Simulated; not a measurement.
# Co4Cr2Ga2, PBE: a self-consistent calculation at fixed positions

Program: an electronic-structure code (development build), plane waves with its own PAW datasets. The cell is strained, with displaced atoms. It was generated, and needn't be a real material.

## Input

Lengths are in Å, energies in eV and positions fractional. Keys for the starting density, mixing and convergence are left out.

```yaml
crystal:
  lattice:
    - [-3.000451, -0.102684, 2.807907]
    - [2.991224, 0.06864, 2.79868]
    - [0.171324, 5.930966, -0.034044]
  atoms:
    - { symbol: Co, position: [0.005472, 0.507138, 0.255692] }
    - { symbol: Co, position: [0.483584, 0.006519, 0.753288] }
    - { symbol: Co, position: [0.00058, 0.49753, 0.757204] }
    - { symbol: Co, position: [0.503805, 0.005515, 0.240815] }
    - { symbol: Cr, position: [0.99706, 0.999637, 0.994754] }
    - { symbol: Cr, position: [0.496418, 0.512961, 0.496056] }
    - { symbol: Ga, position: [0.008024, 0.988857, 0.501857] }
    - { symbol: Ga, position: [0.505846, 0.495947, 0.002665] }
kpoints:
  mp_grid: { grid: [5, 5, 3], shift: [0.5, 0.0, 0.0] }
magnetization:
  spin_polarized: false
scf:
  occupations: { method: fermi_dirac }
  lower_state_search: "off"
hamiltonian:
  pseudopotentials: { kind: paw }
  xc: pbe
basis:
  ecutwfc: 420
```

## Result

- Free energy: -34825.7365 eV per cell, -4353.2171 eV per atom (its zero depends on the PAW datasets)
- Energy extrapolated to zero smearing: -34825.4432 eV per cell
- Valence electrons: 122
- k-points at the start of the run: 38
- Spin: not polarised

Electrons near each atom are the smooth valence density's integral over a sphere (radii in Å: Co 1.39, Cr 1.40, Ga 1.40). The spheres may overlap, only waves up to 11 Å⁻¹ are summed, and the values aren't ionic charges.

| Atom | Electrons |
|---|---|
| Co 1 | 16.85 |
| Co 2 | 16.86 |
| Co 3 | 16.85 |
| Co 4 | 16.85 |
| Cr 5 | 13.52 |
| Cr 6 | 13.48 |
| Ga 7 | 12.41 |
| Ga 8 | 12.44 |

Long-wave Fourier components of the smooth valence density, as the integral over the cell of the density times exp(-iG·r), in electrons:

| h k l | d, Å | Re | Im |
|---|---|---|---|
| 0 0 1 | 5.923 | 1.37 | 0.06 |
| 1 0 0 | 4.097 | 0.07 | -1.88 |
| 0 1 0 | 4.086 | 0.01 | 0.73 |
| 1 0 -1 | 3.447 | -1.36 | 0.35 |
| 0 1 1 | 3.413 | 2.67 | -0.93 |
| 0 1 -1 | 3.316 | 0.81 | -2.64 |
| 1 0 1 | 3.296 | 1.16 | 2.15 |
| 1 -1 0 | 2.992 | -13.6 | -2.39 |
| 0 0 2 | 2.962 | -13.4 | 1.68 |
| 1 1 0 | 2.803 | -13.3 | 0.51 |
| 1 -1 -1 | 2.735 | -2.23 | -0.44 |
| 1 -1 1 | 2.611 | 0.29 | -0.15 |
| 1 1 -1 | 2.545 | -3.42 | 0.41 |
| 1 1 1 | 2.522 | 1.42 | 0.37 |

This state isn't known to be the ground state. Spin polarisation was switched off, and a magnetic state may lie much lower.
